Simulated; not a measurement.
# Ru4Ge4Tb4, LDA: a self-consistent calculation at fixed positions

Program: an electronic-structure code (development build), plane waves with its own PAW datasets. The cell is a known structure type with other elements put in, at an estimated volume. It was generated, and needn't be a real material.

## Input

Lengths are in Å, energies in eV and positions fractional. Keys for the starting density, mixing and convergence are left out.

```yaml
crystal:
  lattice:
    - [7.052514, 0.0, 0.0]
    - [0.0, 4.371512, 0.0]
    - [0.0, 0.0, 7.497979]
  atoms:
    - { symbol: Ru, position: [0.158, 0.25, 0.562] }
    - { symbol: Ru, position: [0.342, 0.75, 0.062] }
    - { symbol: Ru, position: [0.658, 0.25, 0.938] }
    - { symbol: Ru, position: [0.842, 0.75, 0.438] }
    - { symbol: Ge, position: [0.794, 0.25, 0.612] }
    - { symbol: Ge, position: [0.706, 0.75, 0.112] }
    - { symbol: Ge, position: [0.294, 0.25, 0.888] }
    - { symbol: Ge, position: [0.206, 0.75, 0.388] }
    - { symbol: Tb, position: [0.495, 0.25, 0.309] }
    - { symbol: Tb, position: [0.005, 0.75, 0.809] }
    - { symbol: Tb, position: [0.995, 0.25, 0.191] }
    - { symbol: Tb, position: [0.505, 0.75, 0.691] }
kpoints:
  mp_grid: { grid: [3, 4, 3], shift: [0.0, 0.5, 0.0] }
magnetization:
  spin_polarized: false
scf:
  occupations: { method: fermi_dirac, width: 0.078 }
  lower_state_search: "off"
hamiltonian:
  pseudopotentials: { kind: paw }
  xc: lda
basis:
  ecutwfc: 420
```

## Result

- Free energy: -78819.1059 eV per cell, -6568.2588 eV per atom (its zero depends on the PAW datasets)
- Energy extrapolated to zero smearing: -78817.9485 eV per cell
- Valence electrons: 196
- k-points at the start of the run: 8
- Spin: not polarised

Electrons near each atom are the smooth valence density's integral over a sphere (radii in Å: Ru 1.40, Ge 1.40, Tb 1.40). The spheres may overlap, only waves up to 11 Å⁻¹ are summed, and the values aren't ionic charges.

| Atom | Electrons |
|---|---|
| Ru 1 | 15.18 |
| Ru 2 | 15.18 |
| Ru 3 | 15.18 |
| Ru 4 | 15.18 |
| Ge 5 | 13.19 |
| Ge 6 | 13.19 |
| Ge 7 | 13.19 |
| Ge 8 | 13.19 |
| Tb 9 | 16.97 |
| Tb 10 | 16.97 |
| Tb 11 | 16.97 |
| Tb 12 | 16.97 |

Long-wave Fourier components of the smooth valence density, as its integral over the cell times exp(-iG·r), in electrons:

| h k l | d, Å | Re | Im |
|---|---|---|---|
| 1 0 1 | 5.137 | -14.5 | 0.00 |
| 1 0 -1 | 5.137 | -14.5 | 0.00 |
| 0 1 1 | 3.776 | -4.90 | 0.00 |
| 0 1 -1 | 3.776 | 4.90 | 0.00 |
| 0 0 2 | 3.749 | -0.19 | 0.00 |
| 2 0 0 | 3.526 | -1.81 | 0.00 |
| 1 1 1 | 3.329 | 3.31 | 0.00 |
| 1 1 -1 | 3.329 | 3.31 | 0.00 |
| 1 -1 1 | 3.329 | -3.31 | 0.00 |
| 1 -1 -1 | 3.329 | -3.31 | 0.00 |
| 1 0 2 | 3.310 | 15.1 | 0.00 |
| 1 0 -2 | 3.310 | -15.1 | 0.00 |
| 2 0 1 | 3.191 | 3.38 | 0.00 |
| 2 0 -1 | 3.191 | -3.38 | 0.00 |

This state isn't known to be the ground state.
